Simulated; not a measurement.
# VF3K, a composed functional: a self-consistent calculation at fixed positions

Program: an electronic-structure code (development build), plane waves with its own PAW datasets. The cell is strained, with displaced atoms. It was generated, and needn't be a real material.

## Input

Lengths are in Å, energies in eV and positions fractional. Keys for the starting density, mixing and convergence are left out.

```yaml
crystal:
  lattice:
    - [4.028161, 0.021629, -0.035205]
    - [0.021629, 4.059638, 0.025359]
    - [-0.035205, 0.025359, 4.081938]
  atoms:
    - { symbol: V, position: [0.499713, 0.49281, 0.496563] }
    - { symbol: F, position: [0.496998, 0.496152, 0.995666] }
    - { symbol: F, position: [0.994215, 0.499285, 0.491973] }
    - { symbol: F, position: [0.498227, 0.999199, 0.502502] }
    - { symbol: K, position: [0.001596, 0.9913, 0.997461] }
kpoints:
  mp_grid: { grid: [5, 5, 5], shift: [0.0, 0.0, 0.5] }
magnetization:
  spin_polarized: false
scf:
  occupations: { method: fermi_dirac }
  lower_state_search: "off"
hamiltonian:
  pseudopotentials: { kind: paw }
  xc:
    exchange: { pbe: { weight: 1.0, kappa: 0.464, mu: 0.1686 } }
    correlation: lda
basis:
  ecutwfc: 420
```

## Result

- Free energy: -6896.3560 eV per cell, -1379.2712 eV per atom (its zero depends on the PAW datasets)
- Energy extrapolated to zero smearing: -6896.2501 eV per cell
- Valence electrons: 43
- k-points at the start of the run: 63
- Spin: not polarised

Electrons near each atom are the smooth valence density's integral over a sphere (radii in Å: V 1.40, F 0.96, K 1.40). The spheres may overlap, only waves up to 11 Å⁻¹ are summed, and the values aren't ionic charges.

| Atom | Electrons |
|---|---|
| V 1 | 12.61 |
| F 2 | 6.75 |
| F 3 | 6.75 |
| F 4 | 6.75 |
| K 5 | 7.85 |

Long-wave Fourier components of the smooth valence density, as its integral over the cell times exp(-iG·r), in electrons:

| h k l | d, Å | Re | Im |
|---|---|---|---|
| 0 0 1 | 4.081 | -9.81 | -0.16 |
| 0 1 0 | 4.059 | -9.81 | -0.25 |
| 1 0 0 | 4.027 | -9.80 | -0.04 |
| 0 1 1 | 2.896 | 7.65 | 0.97 |
| 1 0 -1 | 2.892 | 7.68 | -0.02 |
| 1 1 0 | 2.875 | 7.62 | 0.53 |
| 0 1 -1 | 2.860 | 7.57 | 0.04 |
| 1 -1 0 | 2.844 | 7.53 | -0.90 |
| 1 0 1 | 2.842 | 7.56 | -0.52 |
| 1 -1 -1 | 2.357 | 10.9 | 0.01 |
| 1 1 -1 | 2.354 | 10.9 | 0.11 |
| 1 1 1 | 2.346 | 10.9 | 0.51 |
| 1 -1 1 | 2.310 | 10.7 | 0.41 |
| 0 0 2 | 2.041 | 21.2 | 0.86 |

This state isn't known to be the ground state.
